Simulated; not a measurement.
# Rb2KF6V, a composed functional: a self-consistent calculation at fixed positions

Program: an electronic-structure code (development build), plane waves with its own PAW datasets. The cell is strained, with displaced atoms. It was generated, and needn't be a real material.

## Input

Lengths are in Å, energies in eV and positions fractional. Keys for the starting density, mixing and convergence are left out.

```yaml
crystal:
  lattice:
    - [-0.096405, 4.468245, 4.471155]
    - [4.400049, -0.127999, 4.502749]
    - [4.288308, 4.388097, -0.016257]
  atoms:
    - { symbol: Rb, position: [0.259295, 0.228128, 0.249975] }
    - { symbol: Rb, position: [0.718538, 0.763621, 0.767098] }
    - { symbol: K, position: [0.496362, 0.46558, 0.541585] }
    - { symbol: F, position: [0.758409, 0.273851, 0.210273] }
    - { symbol: F, position: [0.206206, 0.780467, 0.198478] }
    - { symbol: F, position: [0.199472, 0.77321, 0.811645] }
    - { symbol: F, position: [0.783645, 0.21593, 0.810334] }
    - { symbol: F, position: [0.167719, 0.264522, 0.780633] }
    - { symbol: F, position: [0.791439, 0.748694, 0.208464] }
    - { symbol: V, position: [0.022601, 0.969246, 0.015977] }
kpoints:
  mp_grid: { grid: [4, 4, 4], shift: [0.0, 0.0, 0.0] }
magnetization:
  spin_polarized: false
scf:
  occupations: { method: gaussian, width: 0.0107 }
  lower_state_search: "off"
hamiltonian:
  pseudopotentials: { kind: paw }
  xc: { exchange: { slater: 0.75, pbe: 0.25 }, correlation: lda }
basis:
  ecutwfc: 420
```

## Result

- Free energy: -15609.9863 eV per cell, -1560.9986 eV per atom (its zero depends on the PAW datasets)
- Energy extrapolated to zero smearing: -15609.9841 eV per cell
- Valence electrons: 82
- k-points at the start of the run: 36
- Spin: not polarised

Electrons near each atom are the smooth valence density's integral over a sphere (radii in Å: Rb 1.40, K 1.40, F 0.96, V 1.40). The spheres may overlap, only waves up to 11 Å⁻¹ are summed, and the values aren't ionic charges.

| Atom | Electrons |
|---|---|
| Rb 1 | 7.43 |
| Rb 2 | 7.43 |
| K 3 | 7.95 |
| F 4 | 6.67 |
| F 5 | 6.82 |
| F 6 | 6.76 |
| F 7 | 6.69 |
| F 8 | 6.68 |
| F 9 | 6.67 |
| V 10 | 13.79 |

Long-wave Fourier components of the smooth valence density, as its integral over the cell times exp(-iG·r), in electrons:

| h k l | d, Å | Re | Im |
|---|---|---|---|
| 0 1 0 | 5.253 | 6.96 | 0.42 |
| 1 0 0 | 5.205 | 12.3 | -0.50 |
| 0 0 1 | 5.079 | 16.0 | 0.44 |
| 1 1 1 | 5.055 | 11.2 | -0.24 |
| 1 1 0 | 4.495 | 17.8 | 0.23 |
| 1 0 1 | 4.488 | 18.9 | -1.33 |
| 0 1 1 | 4.389 | 17.8 | 3.26 |
| 1 -1 0 | 3.214 | 11.3 | -5.04 |
| 0 1 -1 | 3.193 | 11.9 | 5.26 |
| 2 1 1 | 3.159 | 15.0 | -2.96 |
| 1 2 1 | 3.145 | 11.2 | 4.83 |
| 1 0 -1 | 3.135 | 14.3 | 0.03 |
| 1 1 2 | 3.067 | 14.6 | 0.57 |
| 1 -1 1 | 2.746 | -9.56 | -1.98 |

This state isn't known to be the ground state.
